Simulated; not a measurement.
# Cr4Sb4, r2SCAN: a self-consistent calculation at fixed positions

Program: an electronic-structure code (development build), plane waves with its own PAW datasets. The cell is strained, with displaced atoms. It was generated, and needn't be a real material.

## Input

Lengths are in Å, energies in eV and positions fractional. Keys for the starting density, mixing and convergence are left out.

```yaml
crystal:
  lattice:
    - [1.875758, 3.478081, -5.222734]
    - [-2.230538, 3.584869, -0.064119]
    - [2.042115, 3.378039, 5.22012]
  atoms:
    - { symbol: Cr, position: [0.018043, 0.991021, 0.996146] }
    - { symbol: Cr, position: [0.493842, 0.994692, 0.513404] }
    - { symbol: Cr, position: [0.232331, 0.010282, 0.752164] }
    - { symbol: Cr, position: [0.738103, 0.992332, 0.246326] }
    - { symbol: Sb, position: [0.050897, 0.330026, 0.270623] }
    - { symbol: Sb, position: [0.554793, 0.313673, 0.799648] }
    - { symbol: Sb, position: [0.455303, 0.662415, 0.18982] }
    - { symbol: Sb, position: [0.95693, 0.65701, 0.706461] }
kpoints:
  mp_grid: { grid: [3, 5, 3], shift: [0.0, 0.5, 0.0] }
magnetization:
  spin_polarized: false
scf:
  occupations: { method: fermi_dirac }
  lower_state_search: "off"
hamiltonian:
  pseudopotentials: { kind: paw }
  xc: r2scan
basis:
  ecutwfc: 500
```

## Result

- Free energy: -39522.9598 eV per cell, -4940.3700 eV per atom (its zero depends on the PAW datasets)
- Energy extrapolated to zero smearing: -39522.7560 eV per cell
- Valence electrons: 116
- k-points at the start of the run: 23
- Spin: not polarised

Electrons near each atom are the smooth valence density's integral over a sphere (radii in Å: Cr 1.40, Sb 1.40). The spheres may overlap, only waves up to 11 Å⁻¹ are summed, and the values aren't ionic charges.

| Atom | Electrons |
|---|---|
| Cr 1 | 13.68 |
| Cr 2 | 13.46 |
| Cr 3 | 13.56 |
| Cr 4 | 13.42 |
| Sb 5 | 13.28 |
| Sb 6 | 13.28 |
| Sb 7 | 13.32 |
| Sb 8 | 13.31 |

Long-wave Fourier components of the smooth valence density, as the integral over the cell of the density times exp(-iG·r), in electrons:

| h k l | d, Å | Re | Im |
|---|---|---|---|
| 0 0 1 | 5.828 | 4.03 | 1.28 |
| 1 0 0 | 5.741 | 0.52 | -1.68 |
| 1 0 -1 | 5.219 | 1.40 | -2.50 |
| 1 1 0 | 3.947 | -1.57 | -1.09 |
| 0 1 1 | 3.864 | 0.53 | 1.24 |
| 0 1 0 | 3.713 | 22.3 | -0.38 |
| 1 1 1 | 3.498 | 22.7 | -0.18 |
| 1 0 1 | 3.474 | 19.4 | 0.15 |
| 1 0 -2 | 3.131 | -2.01 | -2.28 |
| 2 0 -1 | 3.091 | 0.69 | -4.52 |
| 1 1 -1 | 3.078 | 30.8 | -1.52 |
| 1 -1 -1 | 2.976 | -30.9 | 1.53 |
| 2 1 0 | 2.929 | -31.1 | -3.91 |
| 0 0 2 | 2.914 | -29.1 | -4.47 |

This state isn't known to be the ground state. Spin polarisation was switched off, and a magnetic state may lie much lower.
